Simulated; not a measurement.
# I4Ge2, PBE: a self-consistent calculation at fixed positions

Program: an electronic-structure code (development build), plane waves with its own PAW datasets. The cell is a crystal's, with a point defect. It was generated, and needn't be a real material.

## Input

Lengths are in Å, energies in eV and positions fractional. Keys for the starting density, mixing and convergence are left out.

```yaml
crystal:
  lattice:
    - [6.081137, 3.647582, -0.032202]
    - [-1.941907, 3.500118, 0.021288]
    - [2.026292, 3.588655, 6.691236]
  atoms:
    - { symbol: I, position: [0.034939, 0.026385, 0.002359] }
    - { symbol: Ge, position: [0.499853, 0.437335, 0.977692] }
    - { symbol: I, position: [0.032175, 0.440658, 0.268905] }
    - { symbol: I, position: [0.478712, 0.86861, 0.304974] }
    - { symbol: I, position: [0.289537, 0.665588, 0.725013] }
    - { symbol: Ge, position: [0.833661, 0.139433, 0.738031] }
kpoints:
  mp_grid: { grid: [3, 5, 3], shift: [0.5, 0.0, 0.0] }
magnetization:
  spin_polarized: false
scf:
  occupations: { method: fermi_dirac }
  lower_state_search: "off"
hamiltonian:
  pseudopotentials: { kind: paw }
  xc: pbe
basis:
  ecutwfc: 420
```

## Result

- Free energy: -38636.7167 eV per cell, -6439.4528 eV per atom (its zero depends on the PAW datasets)
- Energy extrapolated to zero smearing: -38636.6493 eV per cell
- Valence electrons: 96
- k-points at the start of the run: 23
- Spin: not polarised

Electrons near each atom are the smooth valence density's integral over a sphere (radii in Å: I 1.40, Ge 1.40). The spheres may overlap, only waves up to 11 Å⁻¹ are summed, and the values aren't ionic charges.

| Atom | Electrons |
|---|---|
| I 1 | 15.21 |
| Ge 2 | 12.56 |
| I 3 | 15.15 |
| I 4 | 15.09 |
| I 5 | 15.17 |
| Ge 6 | 12.47 |

Long-wave Fourier components of the smooth valence density, as its integral over the cell times exp(-iG·r), in electrons:

| h k l | d, Å | Re | Im |
|---|---|---|---|
| 0 0 1 | 6.696 | 17.3 | -0.05 |
| 1 0 0 | 6.288 | 4.28 | -11.6 |
| 1 0 1 | 6.240 | 3.71 | -0.59 |
| 0 1 1 | 3.844 | 3.53 | -6.82 |
| 0 1 0 | 3.822 | -0.32 | 0.44 |
| 1 0 -1 | 3.793 | 5.39 | -0.98 |
| 1 0 2 | 3.761 | -4.17 | -5.28 |
| 2 0 1 | 3.543 | 1.51 | -41.5 |
| 1 1 1 | 3.535 | 4.93 | 42.0 |
| 1 -1 0 | 3.434 | -8.87 | 26.2 |
| 0 0 2 | 3.348 | -19.1 | 7.31 |
| 2 0 0 | 3.144 | 24.9 | 7.74 |
| 1 1 2 | 3.132 | 19.8 | -4.89 |
| 1 1 0 | 3.120 | 22.1 | -5.89 |

This state isn't known to be the ground state.
